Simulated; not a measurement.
# La2O2S, PBE0: a self-consistent calculation at fixed positions

Program: an electronic-structure code (development build), plane waves with its own PAW datasets. The cell is a known structure type with other elements put in, at an estimated volume. It was generated, and needn't be a real material.

## Input

Lengths are in Å, energies in eV and positions fractional. Keys for the starting density, mixing and convergence are left out.

```yaml
crystal:
  lattice:
    - [1.98458, 3.43739, 0.0]
    - [-1.98458, 3.43739, 0.0]
    - [0.0, 0.0, 6.947492]
  atoms:
    - { symbol: La, position: [0.3333, 0.3334, 0.29] }
    - { symbol: La, position: [0.6667, 0.6666, 0.71] }
    - { symbol: O, position: [0.3333, 0.3334, 0.62] }
    - { symbol: O, position: [0.6667, 0.6666, 0.38] }
    - { symbol: S, position: [0.0, 0.0, 0.0] }
kpoints:
  mp_grid: { grid: [3, 3, 2], shift: [0, 0, 0] }
magnetization:
  spin_polarized: false
scf:
  occupations: { method: fermi_dirac, width: 0.0318 }
hamiltonian:
  pseudopotentials: { kind: paw }
  xc: pbe0
basis:
  ecutwfc: 420
```

## Result

The hybrid ran on the mesh above. Its free energy and density were then corrected to a 5×5×3 mesh, by adding the change that a PBE run showed between the two meshes.

- Free energy: -14555.5002 eV per cell, -2911.1000 eV per atom (its zero depends on the PAW datasets)
- Valence electrons: 40
- k-points at the start of the run: 8
- Spin: not polarised

Electrons near each atom are the smooth valence density's integral over a sphere (radii in Å: La 1.40, O 0.95, S 1.32). The spheres may overlap, only waves up to 11 Å⁻¹ are summed, and the values aren't ionic charges.

| Atom | Electrons |
|---|---|
| La 1 | 8.27 |
| La 2 | 8.27 |
| O 3 | 5.78 |
| O 4 | 5.78 |
| S 5 | 5.42 |

Long-wave Fourier components of the smooth valence density, as its integral over the cell times exp(-iG·r), in electrons:

| h k l | d, Å | Re | Im |
|---|---|---|---|
| 0 0 1 | 6.947 | -7.45 | 0.00 |
| 0 0 2 | 3.474 | -4.75 | 0.00 |
| 0 1 0 | 3.437 | -6.69 | 0.00 |
| 1 1 0 | 3.437 | -6.68 | 0.00 |
| 1 0 0 | 3.437 | -6.68 | 0.00 |
| 0 1 1 | 3.081 | 5.87 | 0.00 |
| 0 1 -1 | 3.081 | 8.90 | 0.00 |
| 1 1 1 | 3.081 | 8.89 | 0.00 |
| 1 1 -1 | 3.081 | 5.86 | 0.00 |
| 1 0 1 | 3.081 | 5.86 | 0.00 |
| 1 0 -1 | 3.081 | 8.89 | 0.00 |
| 0 1 2 | 2.443 | -0.75 | 0.00 |
| 0 1 -2 | 2.443 | 8.23 | 0.00 |
| 1 1 2 | 2.443 | 8.23 | 0.00 |

This state isn't known to be the ground state.
